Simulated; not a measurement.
# TbB2V3, PBE with spin-orbit coupling: a self-consistent calculation at fixed positions

Program: an electronic-structure code (development build), plane waves with its own PAW datasets. The cell is a known structure type with other elements put in, at an estimated volume. It was generated, and needn't be a real material.

## Input

Lengths are in Å, energies in eV and positions fractional. Keys for the starting density, mixing and convergence are left out.

```yaml
crystal:
  lattice:
    - [5.267604, 0.0, 0.0]
    - [-2.633802, 4.561883, 0.0]
    - [0.0, 0.0, 3.140944]
  atoms:
    - { symbol: Tb, position: [0.0, 0.0, 0.0], spin: 6, spin_axis: [1.0, 0.0, 0.0] }
    - { symbol: B, position: [0.3333, 0.6667, 0.0] }
    - { symbol: B, position: [0.6666, 0.3333, 0.0] }
    - { symbol: V, position: [0.5, 0.0, 0.5], spin: 2, spin_axis: [1.0, 0.0, 0.0] }
    - { symbol: V, position: [0.5, 0.5, 0.5], spin: 2, spin_axis: [1.0, 0.0, 0.0] }
    - { symbol: V, position: [0.0, 0.5, 0.5], spin: 2, spin_axis: [1.0, 0.0, 0.0] }
kpoints:
  mp_grid: { grid: [4, 4, 6], shift: [0.0, 0.0, 0.5] }
magnetization:
  noncollinear: true
  spin_orbit: true
scf:
  occupations: { method: fermi_dirac, width: 0.0135 }
hamiltonian:
  pseudopotentials: { kind: paw_fr }
  xc: pbe
basis:
  ecutwfc: 420
```

## Result

- Free energy: -19005.3246 eV per cell, -3167.5541 eV per atom (its zero depends on the PAW datasets)
- Energy extrapolated to zero smearing: -19005.3214 eV per cell
- Valence electrons: 64
- k-points at the start of the run: 30
- Spin: spinor wavefunctions
- Total spin moment of the cell: about (5.7, 0.0, 0.0) μB

Electrons near each atom are the smooth valence density's integral over a sphere (radii in Å: Tb 1.40, B 1.15, V 1.40). The spheres may overlap, only waves up to 11 Å⁻¹ are summed, and the values aren't ionic charges. The spin moments are the program's own, under a smooth weight round each atom that overlaps its neighbours', so an atom can show some of a neighbour's spin and they needn't add up to the total.

| Atom | Electrons | Spin moment (x, y, z), μB |
|---|---|---|
| Tb 1 | 16.95 | 5.70, 0.00, 0.00 |
| B 2 | 3.10 | -0.01, 0.00, 0.00 |
| B 3 | 3.10 | -0.01, 0.00, 0.00 |
| V 4 | 12.72 | -0.05, 0.00, 0.00 |
| V 5 | 12.72 | -0.06, 0.00, 0.00 |
| V 6 | 12.72 | -0.06, 0.00, 0.00 |

Long-wave Fourier components of the smooth valence density, as its integral over the cell times exp(-iG·r), in electrons:

| h k l | d, Å | Re | Im |
|---|---|---|---|
| 0 1 0 | 4.562 | 2.10 | 0.00 |
| 1 0 0 | 4.562 | 2.10 | 0.00 |
| 1 -1 0 | 4.562 | 2.10 | 0.00 |
| 0 0 1 | 3.141 | -11.0 | 0.00 |
| 1 1 0 | 2.634 | 5.16 | 0.00 |
| 1 -2 0 | 2.634 | 5.16 | 0.00 |
| 2 -1 0 | 2.634 | 5.17 | 0.00 |
| 0 1 1 | 2.587 | 16.4 | 0.00 |
| 0 1 -1 | 2.587 | 16.4 | 0.00 |
| 1 0 1 | 2.587 | 16.4 | 0.00 |
| 1 0 -1 | 2.587 | 16.4 | 0.00 |
| 1 -1 1 | 2.587 | 16.4 | 0.00 |
| 1 -1 -1 | 2.587 | 16.4 | 0.00 |
| 0 2 0 | 2.281 | 27.6 | 0.00 |

This state isn't known to be the ground state. An open f shell has many self-consistent states, and a run often ends in a higher one.
